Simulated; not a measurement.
# B4Os6Lu2, a composed functional: a self-consistent calculation at fixed positions

Program: an electronic-structure code (development build), plane waves with its own PAW datasets. The cell is strained, with displaced atoms. It was generated, and needn't be a real material.

## Input

Lengths are in Å, energies in eV and positions fractional. Keys for the starting density, mixing and convergence are left out.

```yaml
crystal:
  lattice:
    - [5.530024, 0.166541, -0.064017]
    - [-2.65674, 4.577083, 3.099997]
    - [-0.071915, 0.072281, 6.024532]
  atoms:
    - { symbol: B, position: [0.33693, 0.660701, 0.17282] }
    - { symbol: B, position: [0.332841, 0.667509, 0.655766] }
    - { symbol: B, position: [0.665819, 0.338678, 0.33741] }
    - { symbol: B, position: [0.668255, 0.32581, 0.836439] }
    - { symbol: Os, position: [0.508525, 0.007693, 0.245186] }
    - { symbol: Os, position: [0.498402, 0.998127, 0.752193] }
    - { symbol: Os, position: [0.499985, 0.492588, 0.003203] }
    - { symbol: Os, position: [0.500189, 0.503141, 0.489834] }
    - { symbol: Os, position: [0.993365, 0.495364, 0.001566] }
    - { symbol: Os, position: [0.000644, 0.506894, 0.496279] }
    - { symbol: Lu, position: [0.993199, 0.000688, 0.006427] }
    - { symbol: Lu, position: [0.002352, 0.007099, 0.493882] }
kpoints:
  mp_grid: { grid: [4, 4, 4], shift: [0.5, 0.5, 0.0] }
magnetization:
  spin_polarized: false
scf:
  occupations: { method: fermi_dirac, width: 0.0447 }
  lower_state_search: "off"
hamiltonian:
  pseudopotentials: { kind: paw }
  xc: { exchange: r2scan, correlation: pbesol }
basis:
  ecutwfc: 500
```

## Result

- Free energy: -98605.9216 eV per cell, -8217.1601 eV per atom (its zero depends on the PAW datasets)
- Energy extrapolated to zero smearing: -98605.9042 eV per cell
- Valence electrons: 158
- k-points at the start of the run: 32
- Spin: not polarised

Electrons near each atom are the smooth valence density's integral over a sphere (radii in Å: B 1.15, Os 1.40, Lu 1.40). The spheres may overlap, only waves up to 11 Å⁻¹ are summed, and the values aren't ionic charges.

| Atom | Electrons |
|---|---|
| B 1 | 3.48 |
| B 2 | 3.39 |
| B 3 | 3.52 |
| B 4 | 3.49 |
| Os 5 | 15.46 |
| Os 6 | 15.36 |
| Os 7 | 15.38 |
| Os 8 | 15.47 |
| Os 9 | 15.24 |
| Os 10 | 15.29 |
| Lu 11 | 22.99 |
| Lu 12 | 22.99 |

Long-wave Fourier components of the smooth valence density, as its integral over the cell times exp(-iG·r), in electrons:

| h k l | d, Å | Re | Im |
|---|---|---|---|
| 0 1 1 | 5.103 | 0.07 | -1.08 |
| 0 0 1 | 4.987 | 0.37 | -3.32 |
| 1 0 0 | 4.873 | 12.4 | 1.68 |
| 0 1 0 | 4.617 | 12.5 | -1.69 |
| 1 -1 0 | 4.615 | 12.5 | 0.77 |
| 1 -1 -1 | 4.120 | -0.64 | 2.22 |
| 1 0 1 | 4.020 | 0.21 | 0.96 |
| 1 1 1 | 3.129 | 0.57 | -0.70 |
| 1 0 -1 | 3.119 | -0.95 | 2.43 |
| 1 -2 -1 | 3.031 | -0.14 | 0.66 |
| 0 1 2 | 3.011 | -14.8 | -2.04 |
| 1 -1 1 | 2.943 | -0.23 | -2.06 |
| 0 2 1 | 2.769 | -0.66 | 1.21 |
| 1 1 0 | 2.762 | 20.5 | 0.38 |

This state isn't known to be the ground state.
